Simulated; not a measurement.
# La4F4Te4, LDA: a self-consistent calculation at fixed positions

Program: an electronic-structure code (development build), plane waves with its own PAW datasets. The cell is a known structure type with other elements put in, at an estimated volume, with no exact symmetry. It was generated, and needn't be a real material.

## Input

Lengths are in Å, energies in eV and positions fractional. Keys for the starting density, mixing and convergence are left out.

```yaml
crystal:
  lattice:
    - [7.36359074, 0.04723333, -0.04203686]
    - [0.02515032, 3.88658734, 0.04631106]
    - [-0.05525117, 0.1143144, 9.66282026]
  atoms:
    - { symbol: La, position: [0.224055, 0.248712, 0.342228] }
    - { symbol: La, position: [0.274501, 0.758137, 0.848364] }
    - { symbol: La, position: [0.723837, 0.245394, 0.156057] }
    - { symbol: La, position: [0.781806, 0.758668, 0.65247] }
    - { symbol: F, position: [0.088526, 0.242978, 0.037542] }
    - { symbol: F, position: [0.408359, 0.752743, 0.535969] }
    - { symbol: F, position: [0.585789, 0.24778, 0.461064] }
    - { symbol: F, position: [0.910829, 0.750163, 0.965082] }
    - { symbol: Te, position: [0.090538, 0.254917, 0.651612] }
    - { symbol: Te, position: [0.401189, 0.747488, 0.151448] }
    - { symbol: Te, position: [0.598349, 0.235921, 0.854244] }
    - { symbol: Te, position: [0.915458, 0.778883, 0.348119] }
kpoints:
  mp_grid: { grid: [3, 5, 2], shift: [0.0, 0.5, 0.0] }
magnetization:
  spin_polarized: false
scf:
  occupations: { method: fermi_dirac, width: 0.0724 }
  lower_state_search: "off"
hamiltonian:
  pseudopotentials: { kind: paw }
  xc: lda
basis:
  ecutwfc: 420
```

## Result

- Free energy: -54802.0572 eV per cell, -4566.8381 eV per atom (its zero depends on the PAW datasets)
- Energy extrapolated to zero smearing: -54802.0570 eV per cell
- Valence electrons: 136
- k-points at the start of the run: 16
- Spin: not polarised

Electrons near each atom are the smooth valence density's integral over a sphere (radii in Å: La 1.40, F 0.96, Te 1.40). The spheres may overlap, only waves up to 11 Å⁻¹ are summed, and the values aren't ionic charges.

| Atom | Electrons |
|---|---|
| La 1 | 8.24 |
| La 2 | 8.21 |
| La 3 | 8.22 |
| La 4 | 8.21 |
| F 5 | 6.59 |
| F 6 | 6.58 |
| F 7 | 6.59 |
| F 8 | 6.59 |
| Te 9 | 14.40 |
| Te 10 | 14.40 |
| Te 11 | 14.37 |
| Te 12 | 14.42 |

Long-wave Fourier components of the smooth valence density, as its integral over the cell times exp(-iG·r), in electrons:

| h k l | d, Å | Re | Im |
|---|---|---|---|
| 0 0 1 | 9.660 | 0.63 | -0.91 |
| 1 0 0 | 7.363 | 1.47 | -0.77 |
| 1 0 -1 | 5.889 | -6.69 | 0.04 |
| 1 0 1 | 5.823 | -8.79 | 0.69 |
| 0 0 2 | 4.830 | -2.86 | 0.26 |
| 1 0 -2 | 4.060 | 7.54 | 1.10 |
| 1 0 2 | 4.017 | -9.77 | -0.10 |
| 0 1 0 | 3.885 | 3.84 | -0.15 |
| 2 0 0 | 3.681 | 7.94 | 0.14 |
| 0 1 1 | 3.635 | 12.2 | -0.95 |
| 0 1 -1 | 3.575 | -12.8 | 0.55 |
| 1 1 0 | 3.455 | 2.18 | 2.14 |
| 2 0 -1 | 3.454 | -22.7 | 0.06 |
| 2 0 1 | 3.427 | 19.4 | -1.02 |

This state isn't known to be the ground state.
